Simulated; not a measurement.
# Pt4Ho2, r2SCAN: a self-consistent calculation at fixed positions

Program: an electronic-structure code (development build), plane waves with its own PAW datasets. The cell matches entry 1523545 of the Crystallography Open Database, at 1.041 times its volume per atom.

## Input

Lengths are in Å, energies in eV and positions fractional. Keys for the starting density, mixing and convergence are left out.

```yaml
crystal:
  lattice:
    - [0.0, 3.846126, 3.846126]
    - [3.846126, 0.0, 3.846126]
    - [3.846126, 3.846126, 0.0]
  atoms:
    - { symbol: Pt, position: [0.625, 0.625, 0.625] }
    - { symbol: Pt, position: [0.125, 0.625, 0.625] }
    - { symbol: Pt, position: [0.625, 0.625, 0.125] }
    - { symbol: Pt, position: [0.625, 0.125, 0.625] }
    - { symbol: Ho, position: [0.0, 0.0, 0.0] }
    - { symbol: Ho, position: [0.25, 0.25, 0.25] }
kpoints:
  mp_grid: { grid: [4, 4, 4], shift: [0.0, 0.0, 0.0] }
magnetization:
  spin_polarized: false
scf:
  occupations: { method: fermi_dirac }
  lower_state_search: standard
hamiltonian:
  pseudopotentials: { kind: paw }
  xc: r2scan
basis:
  ecutwfc: 500
```

## Result

- Free energy: -72810.1582 eV per cell, -12135.0264 eV per atom (its zero depends on the PAW datasets)
- Energy extrapolated to zero smearing: -72809.7425 eV per cell
- Valence electrons: 114
- k-points at the start of the run: 36 (the crystal's symmetry wasn't imposed)
- Spin: not polarised

Electrons near each atom are the smooth valence density's integral over a sphere (radii in Å: Pt 1.40, Ho 1.40). The spheres may overlap, only waves up to 11 Å⁻¹ are summed, and the values aren't ionic charges.

| Atom | Electrons |
|---|---|
| Pt 1 | 17.12 |
| Pt 2 | 17.12 |
| Pt 3 | 17.12 |
| Pt 4 | 17.12 |
| Ho 5 | 18.92 |
| Ho 6 | 18.92 |

Long-wave Fourier components of the smooth valence density, as its integral over the cell times exp(-iG·r), in electrons:

| h k l | d, Å | Re | Im |
|---|---|---|---|
| 0 1 0 | 4.441 | -3.40 | 3.40 |
| 1 0 0 | 4.441 | -3.40 | 3.40 |
| 1 1 1 | 4.441 | -3.40 | -3.40 |
| 0 0 1 | 4.441 | -3.40 | 3.40 |
| 1 2 1 | 2.720 | 25.1 | 0.00 |
| 2 1 1 | 2.720 | 25.1 | 0.00 |
| 0 1 -1 | 2.720 | 25.1 | 0.00 |
| 1 0 -1 | 2.720 | 25.1 | 0.00 |
| 1 1 2 | 2.720 | 25.1 | 0.00 |
| 1 -1 0 | 2.720 | 25.1 | 0.00 |
| 0 1 2 | 2.319 | 22.5 | 22.5 |
| 0 2 1 | 2.319 | 22.5 | 22.5 |
| 1 0 2 | 2.319 | 22.5 | 22.5 |
| 1 2 0 | 2.319 | 22.5 | 22.5 |

This state isn't known to be the ground state.
